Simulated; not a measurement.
# Li2As2S6, r2SCAN: a self-consistent calculation at fixed positions

Program: an electronic-structure code (development build), plane waves with its own PAW datasets. The cell is a known structure type with other elements put in, at an estimated volume. It was generated, and needn't be a real material.

## Input

Lengths are in Å, energies in eV and positions fractional. Keys for the starting density, mixing and convergence are left out.

```yaml
crystal:
  lattice:
    - [5.655488, 3.56508, 0.0]
    - [5.655488, -3.56508, 0.0]
    - [3.862507, 0.0, -5.400727]
  atoms:
    - { symbol: Li, position: [0.2407, 0.7593, 0.0] }
    - { symbol: Li, position: [0.7593, 0.2407, 0.0] }
    - { symbol: As, position: [0.1539, 0.1539, 0.4194] }
    - { symbol: As, position: [0.8461, 0.8461, 0.5806] }
    - { symbol: S, position: [0.7788, 0.2212, 0.5] }
    - { symbol: S, position: [0.2212, 0.7788, 0.5] }
    - { symbol: S, position: [0.1978, 0.1978, 0.6739] }
    - { symbol: S, position: [0.8022, 0.8022, 0.3261] }
    - { symbol: S, position: [0.3192, 0.3192, 0.0615] }
    - { symbol: S, position: [0.6808, 0.6808, 0.9385] }
kpoints:
  mp_grid: { grid: [3, 3, 4], shift: [0.5, 0.5, 0.0] }
magnetization:
  spin_polarized: false
scf:
  occupations: { method: gaussian, width: 0.018 }
  lower_state_search: "off"
hamiltonian:
  pseudopotentials: { kind: paw }
  xc: r2scan
basis:
  ecutwfc: 500
```

## Result

- Free energy: -15578.1986 eV per cell, -1557.8199 eV per atom (its zero depends on the PAW datasets)
- Energy extrapolated to zero smearing: -15578.1986 eV per cell
- Valence electrons: 72
- k-points at the start of the run: 14
- Spin: not polarised

Electrons near each atom are the smooth valence density's integral over a sphere (radii in Å: Li 1.40, As 1.40, S 1.32). The spheres may overlap, only waves up to 11 Å⁻¹ are summed, and the values aren't ionic charges.

| Atom | Electrons |
|---|---|
| Li 1 | 2.51 |
| Li 2 | 2.51 |
| As 3 | 15.11 |
| As 4 | 15.11 |
| S 5 | 5.51 |
| S 6 | 5.51 |
| S 7 | 5.52 |
| S 8 | 5.52 |
| S 9 | 5.56 |
| S 10 | 5.56 |

Long-wave Fourier components of the smooth valence density, as its integral over the cell times exp(-iG·r), in electrons:

| h k l | d, Å | Re | Im |
|---|---|---|---|
| 1 0 0 | 5.636 | 15.8 | 0.00 |
| 0 1 0 | 5.636 | 15.8 | 0.00 |
| 0 0 1 | 5.401 | -22.5 | 0.00 |
| 1 1 1 | 5.367 | -2.54 | 0.00 |
| 0 1 1 | 4.859 | -23.9 | 0.00 |
| 1 0 1 | 4.859 | -23.9 | 0.00 |
| 1 1 0 | 4.600 | -8.19 | 0.00 |
| 1 -1 0 | 3.565 | 25.2 | 0.00 |
| 0 1 -1 | 3.349 | -9.36 | 0.00 |
| 1 0 -1 | 3.349 | -9.36 | 0.00 |
| 1 2 1 | 3.333 | 20.1 | 0.00 |
| 2 1 1 | 3.333 | 20.1 | 0.00 |
| 1 1 2 | 3.320 | 22.7 | 0.00 |
| 1 -1 1 | 2.975 | -13.8 | 0.00 |

This state isn't known to be the ground state.
